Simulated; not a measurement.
# VK3O8C, a composed functional: a self-consistent calculation at fixed positions

Program: an electronic-structure code (development build), plane waves with its own PAW datasets. The cell is strained, with displaced atoms. It was generated, and needn't be a real material.

## Input

Lengths are in Å, energies in eV and positions fractional. Keys for the starting density, mixing and convergence are left out.

```yaml
crystal:
  lattice:
    - [4.11034826, 4.38775275, -0.12230779]
    - [4.4857993, -4.75120971, -0.02674883]
    - [2.98291465, -0.07448614, -4.68752597]
  atoms:
    - { symbol: V, position: [0.41213452, 0.41710446, 0.79460897] }
    - { symbol: K, position: [0.00934342, 0.01538004, 0.70346565] }
    - { symbol: K, position: [0.77586809, 0.33830296, 0.15095248] }
    - { symbol: K, position: [0.34323647, 0.77135844, 0.16818889] }
    - { symbol: O, position: [0.30814408, 0.31914413, 0.13576869] }
    - { symbol: O, position: [0.65971912, 0.66328488, 0.73624606] }
    - { symbol: O, position: [0.66055268, 0.66804526, 0.33887194] }
    - { symbol: O, position: [0.93081817, 0.92587847, 0.30945939] }
    - { symbol: O, position: [0.43549243, 0.16488628, 0.71151257] }
    - { symbol: O, position: [0.15892551, 0.44211718, 0.71115742] }
    - { symbol: O, position: [0.64616655, 0.23854422, 0.7284369] }
    - { symbol: O, position: [0.22592393, 0.63472178, 0.73961633] }
    - { symbol: C, position: [0.75570671, 0.75461539, 0.43429781] }
kpoints:
  mp_grid: { grid: [4, 3, 4], shift: [0.5, 0.5, 0.5] }
magnetization:
  spin_polarized: false
scf:
  occupations: { method: cold, width: 0.0295 }
hamiltonian:
  pseudopotentials: { kind: paw }
  xc:
    exchange: { pbe: { weight: 1.0, kappa: 1.246, mu: 0.1378 } }
    correlation: pbesol
basis:
  ecutwfc: 420
```

## Result

- Free energy: -12205.4352 eV per cell, -938.8796 eV per atom (its zero depends on the PAW datasets)
- Energy extrapolated to zero smearing: -12205.4352 eV per cell
- Valence electrons: 92
- k-points at the start of the run: 24
- Spin: not polarised

Electrons near each atom are the smooth valence density's integral over a sphere (radii in Å: V 1.40, K 1.40, O 0.95, C 1.06). The spheres may overlap, only waves up to 11 Å⁻¹ are summed, and the values aren't ionic charges.

| Atom | Electrons |
|---|---|
| V 1 | 15.11 |
| K 2 | 7.85 |
| K 3 | 7.89 |
| K 4 | 7.90 |
| O 5 | 5.75 |
| O 6 | 5.85 |
| O 7 | 6.18 |
| O 8 | 6.00 |
| O 9 | 5.84 |
| O 10 | 5.90 |
| O 11 | 5.83 |
| O 12 | 5.83 |
| C 13 | 6.38 |

Long-wave Fourier components of the smooth valence density, as its integral over the cell times exp(-iG·r), in electrons:

| h k l | d, Å | Re | Im |
|---|---|---|---|
| 0 1 0 | 5.866 | -13.8 | -3.05 |
| 1 0 0 | 5.416 | -12.2 | -3.23 |
| 0 1 1 | 4.797 | 6.36 | -17.8 |
| 1 0 1 | 4.647 | 6.15 | -16.1 |
| 0 0 1 | 4.634 | 0.26 | 16.4 |
| 1 -1 0 | 4.557 | 18.5 | 1.36 |
| 1 1 1 | 4.145 | -13.8 | 1.62 |
| 1 1 0 | 3.577 | 10.7 | 10.8 |
| 1 -1 1 | 3.287 | -6.73 | 4.87 |
| 1 -1 -1 | 3.212 | -6.95 | -4.15 |
| 0 2 1 | 3.187 | 8.58 | 21.8 |
| 0 1 -1 | 3.046 | -16.2 | 0.59 |
| 2 0 1 | 2.959 | 6.86 | 19.2 |
| 1 0 -1 | 2.949 | -14.3 | -0.04 |

This state isn't known to be the ground state.
